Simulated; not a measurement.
# S2SrNa, PBE: a self-consistent calculation at fixed positions

Program: an electronic-structure code (development build), plane waves with its own PAW datasets. The cell is a known structure type with other elements put in, then strained and with its atoms displaced. It was generated, and needn't be a real material.

## Input

Lengths are in Å, energies in eV and positions fractional. Keys for the starting density, mixing and convergence are left out.

```yaml
crystal:
  lattice:
    - [3.952796, -0.124251, 0.148095]
    - [-2.084002, 3.544854, -0.13736]
    - [-1.75976, 1.098386, 6.592057]
  atoms:
    - { symbol: S, position: [0.250124, 0.720608, 0.764372] }
    - { symbol: S, position: [0.727716, 0.219626, 0.244053] }
    - { symbol: Sr, position: [0.985664, 0.952499, 0.002049] }
    - { symbol: Na, position: [0.451608, 0.460827, 0.522091] }
kpoints:
  mp_grid: { grid: [5, 5, 3], shift: [0.0, 0.5, 0.5] }
magnetization:
  spin_polarized: false
scf:
  occupations: { method: fermi_dirac }
  lower_state_search: "off"
hamiltonian:
  pseudopotentials: { kind: paw }
  xc: pbe
basis:
  ecutwfc: 420
```

## Result

- Free energy: -6839.2815 eV per cell, -1709.8204 eV per atom (its zero depends on the PAW datasets)
- Energy extrapolated to zero smearing: -6839.2126 eV per cell
- Valence electrons: 31
- k-points at the start of the run: 38
- Spin: not polarised

Electrons near each atom are the smooth valence density's integral over a sphere (radii in Å: S 1.32, Sr 1.40, Na 1.40). The spheres may overlap, only waves up to 11 Å⁻¹ are summed, and the values aren't ionic charges.

| Atom | Electrons |
|---|---|
| S 1 | 5.32 |
| S 2 | 5.26 |
| Sr 3 | 8.22 |
| Na 4 | 8.31 |

Long-wave Fourier components of the smooth valence density, as its integral over the cell times exp(-iG·r), in electrons:

| h k l | d, Å | Re | Im |
|---|---|---|---|
| 0 0 1 | 6.670 | 0.72 | 1.02 |
| 0 1 0 | 3.444 | -1.60 | -0.09 |
| 1 -1 -1 | 3.418 | -1.58 | -2.40 |
| 1 -1 0 | 3.409 | 5.77 | 0.07 |
| 0 0 2 | 3.335 | 5.68 | -1.71 |
| 1 0 0 | 3.321 | -1.86 | -1.66 |
| 0 1 1 | 3.250 | 5.75 | 1.20 |
| 1 0 -1 | 3.127 | 5.29 | 2.87 |
| 0 1 -1 | 2.900 | 15.2 | 4.90 |
| 1 0 1 | 2.840 | 15.5 | 1.61 |
| 1 -1 -2 | 2.773 | 14.8 | 1.06 |
| 1 -1 1 | 2.758 | -2.94 | -0.33 |
| 0 1 2 | 2.582 | -3.10 | 1.14 |
| 1 0 -2 | 2.509 | -1.75 | -2.98 |

This state isn't known to be the ground state.
